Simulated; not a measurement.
# K3F12Rh2Rb3, r2SCAN: a self-consistent calculation at fixed positions

Program: an electronic-structure code (development build), plane waves with its own PAW datasets. The cell is a crystal's, with a point defect. It was generated, and needn't be a real material.

## Input

Lengths are in Å, energies in eV and positions fractional. Keys for the starting density, mixing and convergence are left out.

```yaml
crystal:
  lattice:
    - [-4.322688, 8.807963, 4.295884]
    - [4.48607, -0.026142, 4.51155]
    - [4.428505, 4.441178, 0.031423]
  atoms:
    - { symbol: K, position: [0.249686, 0.757134, 0.504539] }
    - { symbol: K, position: [0.751783, 0.243805, 0.516046] }
    - { symbol: F, position: [0.387607, 0.620155, 0.230527] }
    - { symbol: F, position: [0.887996, 0.106069, 0.239734] }
    - { symbol: F, position: [0.113352, 0.89222, 0.227109] }
    - { symbol: F, position: [0.608753, 0.392273, 0.223256] }
    - { symbol: F, position: [0.098087, 0.894549, 0.771701] }
    - { symbol: F, position: [0.621579, 0.392846, 0.761691] }
    - { symbol: F, position: [0.378712, 0.601475, 0.778736] }
    - { symbol: F, position: [0.897217, 0.114942, 0.743893] }
    - { symbol: F, position: [0.097886, 0.305367, 0.831622] }
    - { symbol: F, position: [0.599245, 0.831317, 0.793743] }
    - { symbol: F, position: [0.407149, 0.181285, 0.218363] }
    - { symbol: F, position: [0.883932, 0.658116, 0.236429] }
    - { symbol: Rh, position: [0.009841, 0.023928, 0.967321] }
    - { symbol: Rh, position: [0.516532, 0.524726, 0.964726] }
    - { symbol: Rb, position: [0.12513, 0.375039, 0.229361] }
    - { symbol: Rb, position: [0.629228, 0.88958, 0.24853] }
    - { symbol: K, position: [0.390879, 0.137385, 0.744309] }
    - { symbol: Rb, position: [0.877904, 0.630211, 0.753535] }
kpoints:
  mp_grid: { grid: [2, 4, 4], shift: [0.0, 0.0, 0.5] }
magnetization:
  spin_polarized: false
scf:
  occupations: { method: fermi_dirac }
  lower_state_search: "off"
hamiltonian:
  pseudopotentials: { kind: paw }
  xc: r2scan
basis:
  ecutwfc: 500
```

## Result

- Free energy: -37023.1661 eV per cell, -1851.1583 eV per atom (its zero depends on the PAW datasets)
- Energy extrapolated to zero smearing: -37023.1658 eV per cell
- Valence electrons: 172
- k-points at the start of the run: 16
- Spin: not polarised

Electrons near each atom are the smooth valence density's integral over a sphere (radii in Å: K 1.40, F 0.96, Rh 1.40, Rb 1.40). The spheres may overlap, only waves up to 11 Å⁻¹ are summed, and the values aren't ionic charges.

| Atom | Electrons |
|---|---|
| K 1 | 7.95 |
| K 2 | 8.00 |
| F 3 | 6.69 |
| F 4 | 6.71 |
| F 5 | 6.71 |
| F 6 | 6.73 |
| F 7 | 6.80 |
| F 8 | 6.75 |
| F 9 | 6.72 |
| F 10 | 6.74 |
| F 11 | 6.95 |
| F 12 | 6.87 |
| F 13 | 6.73 |
| F 14 | 6.71 |
| Rh 15 | 17.26 |
| Rh 16 | 16.88 |
| Rb 17 | 7.45 |
| Rb 18 | 7.44 |
| K 19 | 7.78 |
| Rb 20 | 7.45 |

Long-wave Fourier components of the smooth valence density, as its integral over the cell times exp(-iG·r), in electrons:

| h k l | d, Å | Re | Im |
|---|---|---|---|
| 1 0 0 | 10.044 | 0.26 | 2.12 |
| 0 1 0 | 5.421 | 1.23 | -1.79 |
| 0 1 1 | 5.375 | -1.48 | -0.38 |
| 1 0 1 | 5.359 | -0.38 | -1.98 |
| 1 -1 0 | 5.187 | 27.7 | 1.54 |
| 1 1 1 | 5.147 | 22.7 | -0.30 |
| 0 0 1 | 5.098 | 26.4 | 6.05 |
| 2 0 0 | 5.022 | 31.1 | -3.55 |
| 1 1 0 | 4.440 | 42.9 | -5.66 |
| 2 0 1 | 4.429 | 41.3 | -2.01 |
| 1 -1 -1 | 4.415 | 41.0 | -1.42 |
| 2 -1 0 | 4.079 | 3.58 | 1.79 |
| 2 1 1 | 4.059 | -3.60 | 4.17 |
| 1 0 -1 | 4.018 | 0.56 | -2.17 |

This state isn't known to be the ground state.
